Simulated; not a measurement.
# CeP, PBE: a self-consistent calculation at fixed positions

Program: an electronic-structure code (development build), plane waves with its own PAW datasets. The cell is a known structure type with other elements put in, then strained and with its atoms displaced. It was generated, and needn't be a real material.

## Input

Lengths are in Å, energies in eV and positions fractional. Keys for the starting density, mixing and convergence are left out.

```yaml
crystal:
  lattice:
    - [0.007184, 2.949722, 2.906575]
    - [2.941491, 0.009626, 2.904134]
    - [2.923128, 2.928917, 0.027989]
  atoms:
    - { symbol: Ce, position: [0.982339, 0.999301, 0.973919] }
    - { symbol: P, position: [0.474681, 0.532231, 0.523385] }
kpoints:
  mp_grid: { grid: [5, 5, 5], shift: [0.0, 0.5, 0.0] }
magnetization:
  spin_polarized: false
scf:
  occupations: { method: fermi_dirac }
  lower_state_search: "off"
hamiltonian:
  pseudopotentials: { kind: paw }
  xc: pbe
basis:
  ecutwfc: 420
```

## Result

- Free energy: -7334.1692 eV per cell, -3667.0846 eV per atom (its zero depends on the PAW datasets)
- Energy extrapolated to zero smearing: -7334.0730 eV per cell
- Valence electrons: 17
- k-points at the start of the run: 63
- Spin: not polarised

Electrons near each atom are the smooth valence density's integral over a sphere (radii in Å: Ce 1.40, P 1.39). The spheres may overlap, only waves up to 11 Å⁻¹ are summed, and the values aren't ionic charges.

| Atom | Electrons |
|---|---|
| Ce 1 | 9.34 |
| P 2 | 4.63 |

Long-wave Fourier components of the smooth valence density, as the integral over the cell of the density times exp(-iG·r), in electrons:

| h k l | d, Å | Re | Im |
|---|---|---|---|
| 1 1 1 | 3.387 | 2.98 | 1.99 |
| 1 0 0 | 3.375 | 3.13 | 0.23 |
| 0 1 0 | 3.372 | 3.18 | 0.51 |
| 0 0 1 | 3.344 | 3.06 | 1.23 |
| 1 0 1 | 2.934 | 5.95 | 1.19 |
| 0 1 1 | 2.929 | 5.90 | 0.10 |
| 1 1 0 | 2.891 | 5.89 | 0.40 |
| 1 -1 0 | 2.077 | 2.13 | 0.33 |
| 2 1 1 | 2.070 | 2.02 | 0.65 |
| 1 1 2 | 2.069 | 1.95 | 0.61 |
| 1 2 1 | 2.067 | 2.02 | 0.33 |
| 0 1 -1 | 2.049 | 2.02 | -0.29 |
| 1 0 -1 | 2.049 | 2.00 | 0.02 |
| 2 0 1 | 1.772 | 0.71 | 0.28 |

This state isn't known to be the ground state. Spin polarisation was switched off, and a magnetic state may lie much lower.
